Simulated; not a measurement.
# TmO6Sr2C, PBE: a self-consistent calculation at fixed positions

Program: an electronic-structure code (development build), plane waves with its own PAW datasets. The cell is a known structure type with other elements put in, at an estimated volume. It was generated, and needn't be a real material.

## Input

Lengths are in Å, energies in eV and positions fractional. Keys for the starting density, mixing and convergence are left out.

```yaml
crystal:
  lattice:
    - [0.0, 3.985652, 3.985652]
    - [3.985652, 0.0, 3.985652]
    - [3.985652, 3.985652, 0.0]
  atoms:
    - { symbol: Tm, position: [0.5, 0.5, 0.5] }
    - { symbol: O, position: [0.75, 0.25, 0.25] }
    - { symbol: O, position: [0.25, 0.75, 0.25] }
    - { symbol: O, position: [0.25, 0.75, 0.75] }
    - { symbol: O, position: [0.75, 0.25, 0.75] }
    - { symbol: O, position: [0.25, 0.25, 0.75] }
    - { symbol: O, position: [0.75, 0.75, 0.25] }
    - { symbol: Sr, position: [0.25, 0.25, 0.25] }
    - { symbol: Sr, position: [0.75, 0.75, 0.75] }
    - { symbol: C, position: [0.0, 0.0, 0.0] }
kpoints:
  mp_grid: { grid: [4, 4, 4], shift: [0.0, 0.0, 0.0] }
magnetization:
  spin_polarized: false
scf:
  occupations: { method: fermi_dirac, width: 0.0332 }
  lower_state_search: "off"
hamiltonian:
  pseudopotentials: { kind: paw }
  xc: pbe
basis:
  ecutwfc: 420
```

## Result

- Free energy: -23653.3416 eV per cell, -2365.3342 eV per atom (its zero depends on the PAW datasets)
- Energy extrapolated to zero smearing: -23653.3201 eV per cell
- Valence electrons: 83
- k-points at the start of the run: 8
- Spin: not polarised

Electrons near each atom are the smooth valence density's integral over a sphere (radii in Å: Tm 1.40, O 0.95, Sr 1.40, C 1.06). The spheres may overlap, only waves up to 11 Å⁻¹ are summed, and the values aren't ionic charges.

| Atom | Electrons |
|---|---|
| Tm 1 | 22.11 |
| O 2 | 5.59 |
| O 3 | 5.59 |
| O 4 | 5.59 |
| O 5 | 5.59 |
| O 6 | 5.59 |
| O 7 | 5.59 |
| Sr 8 | 8.01 |
| Sr 9 | 8.01 |
| C 10 | 2.97 |

Long-wave Fourier components of the smooth valence density, as its integral over the cell times exp(-iG·r), in electrons:

| h k l | d, Å | Re | Im |
|---|---|---|---|
| 0 1 0 | 4.602 | -16.1 | 0.00 |
| 1 0 0 | 4.602 | -16.1 | 0.00 |
| 0 0 1 | 4.602 | -16.1 | 0.00 |
| 1 1 1 | 4.602 | -16.1 | 0.00 |
| 1 1 0 | 3.986 | 18.6 | 0.00 |
| 0 1 1 | 3.986 | 18.6 | 0.00 |
| 1 0 1 | 3.986 | 18.6 | 0.00 |
| 1 -1 0 | 2.818 | 16.8 | 0.00 |
| 0 1 -1 | 2.818 | 16.8 | 0.00 |
| 1 0 -1 | 2.818 | 16.8 | 0.00 |
| 1 2 1 | 2.818 | 16.8 | 0.00 |
| 2 1 1 | 2.818 | 16.8 | 0.00 |
| 1 1 2 | 2.818 | 16.8 | 0.00 |
| 1 -1 1 | 2.403 | -12.0 | 0.00 |

This state isn't known to be the ground state.
